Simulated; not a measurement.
# RuSiC4N4, PBE: a self-consistent calculation at fixed positions

Program: an electronic-structure code (development build), plane waves with its own PAW datasets. The cell is a known structure type with other elements put in, then strained and with its atoms displaced. It was generated, and needn't be a real material.

## Input

Lengths are in Å, energies in eV and positions fractional. Keys for the starting density, mixing and convergence are left out.

```yaml
crystal:
  lattice:
    - [5.53244, -0.026419, -0.16657]
    - [-0.026419, 5.695191, 0.044795]
    - [-0.16657, 0.044795, 5.272272]
  atoms:
    - { symbol: Ru, position: [0.496925, 0.50194, 0.499927] }
    - { symbol: Si, position: [0.997566, 0.000255, 0.995851] }
    - { symbol: C, position: [0.837417, 0.170692, 0.172046] }
    - { symbol: C, position: [0.170327, 0.169593, 0.829266] }
    - { symbol: C, position: [0.167519, 0.829336, 0.164561] }
    - { symbol: C, position: [0.827566, 0.831356, 0.829182] }
    - { symbol: "N", position: [0.711353, 0.290596, 0.289487] }
    - { symbol: "N", position: [0.286777, 0.290148, 0.712526] }
    - { symbol: "N", position: [0.286021, 0.713276, 0.289165] }
    - { symbol: "N", position: [0.714241, 0.706895, 0.714641] }
kpoints:
  mp_grid: { grid: [3, 3, 4], shift: [0.5, 0.5, 0.0] }
magnetization:
  spin_polarized: false
scf:
  occupations: { method: fermi_dirac }
  lower_state_search: "off"
hamiltonian:
  pseudopotentials: { kind: paw }
  xc: pbe
basis:
  ecutwfc: 420
```

## Result

- Free energy: -9044.1796 eV per cell, -904.4180 eV per atom (its zero depends on the PAW datasets)
- Energy extrapolated to zero smearing: -9044.0612 eV per cell
- Valence electrons: 56
- k-points at the start of the run: 19
- Spin: not polarised

Electrons near each atom are the smooth valence density's integral over a sphere (radii in Å: Ru 1.40, Si 1.40, C 1.06, N 1.02). The spheres may overlap, only waves up to 11 Å⁻¹ are summed, and the values aren't ionic charges.

| Atom | Electrons |
|---|---|
| Ru 1 | 15.30 |
| Si 2 | 6.51 |
| C 3 | 4.81 |
| C 4 | 5.03 |
| C 5 | 5.19 |
| C 6 | 5.23 |
| N 7 | 5.25 |
| N 8 | 5.40 |
| N 9 | 5.50 |
| N 10 | 5.51 |

Long-wave Fourier components of the smooth valence density, as its integral over the cell times exp(-iG·r), in electrons:

| h k l | d, Å | Re | Im |
|---|---|---|---|
| 0 1 0 | 5.694 | -8.82 | 0.20 |
| 1 0 0 | 5.524 | -8.29 | -0.27 |
| 0 0 1 | 5.264 | -8.43 | 0.15 |
| 1 -1 0 | 3.982 | 17.4 | 0.26 |
| 1 1 0 | 3.948 | 17.2 | -0.07 |
| 1 0 -1 | 3.934 | 17.2 | 0.24 |
| 0 1 1 | 3.897 | 17.0 | -0.03 |
| 0 1 -1 | 3.835 | 16.9 | 0.05 |
| 1 0 1 | 3.699 | 16.4 | 0.11 |
| 1 -1 -1 | 3.264 | -7.70 | -20.0 |
| 1 1 -1 | 3.210 | -7.82 | 19.3 |
| 1 1 1 | 3.110 | -7.82 | -19.0 |
| 1 -1 1 | 3.094 | -7.55 | 18.6 |
| 0 2 0 | 2.847 | -5.60 | -0.15 |

This state isn't known to be the ground state.
